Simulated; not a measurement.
# SbTe, PBE: a self-consistent calculation at fixed positions

Program: an electronic-structure code (development build), plane waves with its own PAW datasets. The system is an isolated atom, molecule or cluster in a periodic box.

## Input

Lengths are in Å, energies in eV and positions fractional. Keys for the starting density, mixing and convergence are left out.

```yaml
crystal:
  lattice:
    - [7.918936, 0.0, 0.0]
    - [0.0, 9.282512, 0.0]
    - [0.0, 0.0, 9.378777]
  atoms:
    - { symbol: Sb, position: [0.944379, 0.164047, 0.332686] }
    - { symbol: Te, position: [0.794629, 0.424244, 0.467532] }
kpoints:
  mp_grid: { grid: [1, 1, 1], shift: [0.0, 0.0, 0.0] }
magnetization:
  spin_polarized: false
scf:
  occupations: { method: fermi_dirac }
  lower_state_search: "off"
hamiltonian:
  pseudopotentials: { kind: paw }
  xc: pbe
basis:
  ecutwfc: 420
```

## Result

- Free energy: -13461.7383 eV per cell, -6730.8691 eV per atom (its zero depends on the PAW datasets)
- Energy extrapolated to zero smearing: -13461.6258 eV per cell
- Valence electrons: 31
- k-points at the start of the run: 1
- Spin: not polarised

Electrons near each atom are the smooth valence density's integral over a sphere (radii in Å: Sb 1.40, Te 1.40). The spheres may overlap, only waves up to 11 Å⁻¹ are summed, and the values aren't ionic charges.

| Atom | Electrons |
|---|---|
| Sb 1 | 12.79 |
| Te 2 | 13.88 |

Long-wave Fourier components of the smooth valence density, as its integral over the cell times exp(-iG·r), in electrons:

| h k l | d, Å | Re | Im |
|---|---|---|---|
| 0 0 1 | 9.379 | -21.6 | -15.1 |
| 0 1 0 | 9.283 | -6.25 | -18.9 |
| 1 0 0 | 7.919 | 16.8 | 18.7 |
| 0 1 1 | 6.598 | -2.10 | 8.75 |
| 0 1 -1 | 6.598 | 19.9 | 15.1 |
| 1 0 1 | 6.051 | -3.20 | -26.2 |
| 1 0 -1 | 6.051 | -16.2 | -3.96 |
| 1 1 0 | 6.024 | 12.5 | -21.4 |
| 1 -1 0 | 6.024 | -7.16 | 2.54 |
| 1 1 1 | 5.069 | -16.2 | 7.55 |
| 1 1 -1 | 5.069 | 2.04 | 24.7 |
| 1 -1 1 | 5.069 | 15.9 | 3.17 |
| 1 -1 -1 | 5.069 | -0.62 | 3.40 |
| 0 0 2 | 4.689 | 5.56 | 15.0 |

This state isn't known to be the ground state.
